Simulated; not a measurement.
# Sr3As3Na3, PBE: a self-consistent calculation at fixed positions

Program: an electronic-structure code (development build), plane waves with its own PAW datasets. The cell is strained, with displaced atoms. It was generated, and needn't be a real material.

## Input

Lengths are in Å, energies in eV and positions fractional. Keys for the starting density, mixing and convergence are left out.

```yaml
crystal:
  lattice:
    - [3.970227, 6.780224, 0.009507]
    - [-4.260539, 6.947836, -0.094039]
    - [0.060641, -0.028582, 4.726019]
  atoms:
    - { symbol: Sr, position: [0.550732, 0.410504, 0.574652] }
    - { symbol: Sr, position: [0.434807, 0.968438, 0.465165] }
    - { symbol: Sr, position: [0.975878, 0.608582, 0.519878] }
    - { symbol: As, position: [0.049408, 0.926678, 0.456273] }
    - { symbol: As, position: [0.363847, 0.335667, 0.014237] }
    - { symbol: As, position: [0.652137, 0.684113, 0.970853] }
    - { symbol: Na, position: [0.2193, 0.793731, 0.992501] }
    - { symbol: Na, position: [0.756988, 0.0083, 0.950659] }
    - { symbol: Na, position: [0.003289, 0.221578, 0.935167] }
kpoints:
  mp_grid: { grid: [3, 3, 4], shift: [0.5, 0.5, 0.5] }
magnetization:
  spin_polarized: false
scf:
  occupations: { method: fermi_dirac, width: 0.1075 }
  lower_state_search: "off"
hamiltonian:
  pseudopotentials: { kind: paw }
  xc: pbe
basis:
  ecutwfc: 420
```

## Result

- Free energy: -29666.7518 eV per cell, -3296.3058 eV per atom (its zero depends on the PAW datasets)
- Energy extrapolated to zero smearing: -29666.7512 eV per cell
- Valence electrons: 102
- k-points at the start of the run: 18
- Spin: not polarised

Electrons near each atom are the smooth valence density's integral over a sphere (radii in Å: Sr 1.40, As 1.40, Na 1.40). The spheres may overlap, only waves up to 11 Å⁻¹ are summed, and the values aren't ionic charges.

| Atom | Electrons |
|---|---|
| Sr 1 | 8.06 |
| Sr 2 | 8.01 |
| Sr 3 | 8.03 |
| As 4 | 14.06 |
| As 5 | 14.01 |
| As 6 | 14.01 |
| Na 7 | 8.46 |
| Na 8 | 8.33 |
| Na 9 | 8.23 |

Long-wave Fourier components of the smooth valence density, as the integral over the cell of the density times exp(-iG·r), in electrons:

| h k l | d, Å | Re | Im |
|---|---|---|---|
| 0 1 0 | 7.185 | 6.41 | 8.94 |
| 1 0 0 | 6.928 | -1.00 | -2.92 |
| 1 1 0 | 6.859 | 6.71 | 4.27 |
| 0 0 1 | 4.725 | 15.5 | 5.95 |
| 1 -1 0 | 4.112 | 21.1 | -7.65 |
| 1 2 0 | 4.069 | 24.0 | -0.19 |
| 0 1 -1 | 3.999 | -9.91 | -2.01 |
| 1 0 1 | 3.932 | -19.2 | 2.31 |
| 2 1 0 | 3.928 | 20.6 | -11.3 |
| 1 1 -1 | 3.912 | -9.41 | -1.80 |
| 0 1 1 | 3.898 | -5.00 | -11.0 |
| 1 0 -1 | 3.876 | -5.45 | 4.71 |
| 1 1 1 | 3.870 | -4.96 | -1.61 |
| 0 2 0 | 3.593 | -3.14 | 12.9 |

This state isn't known to be the ground state.
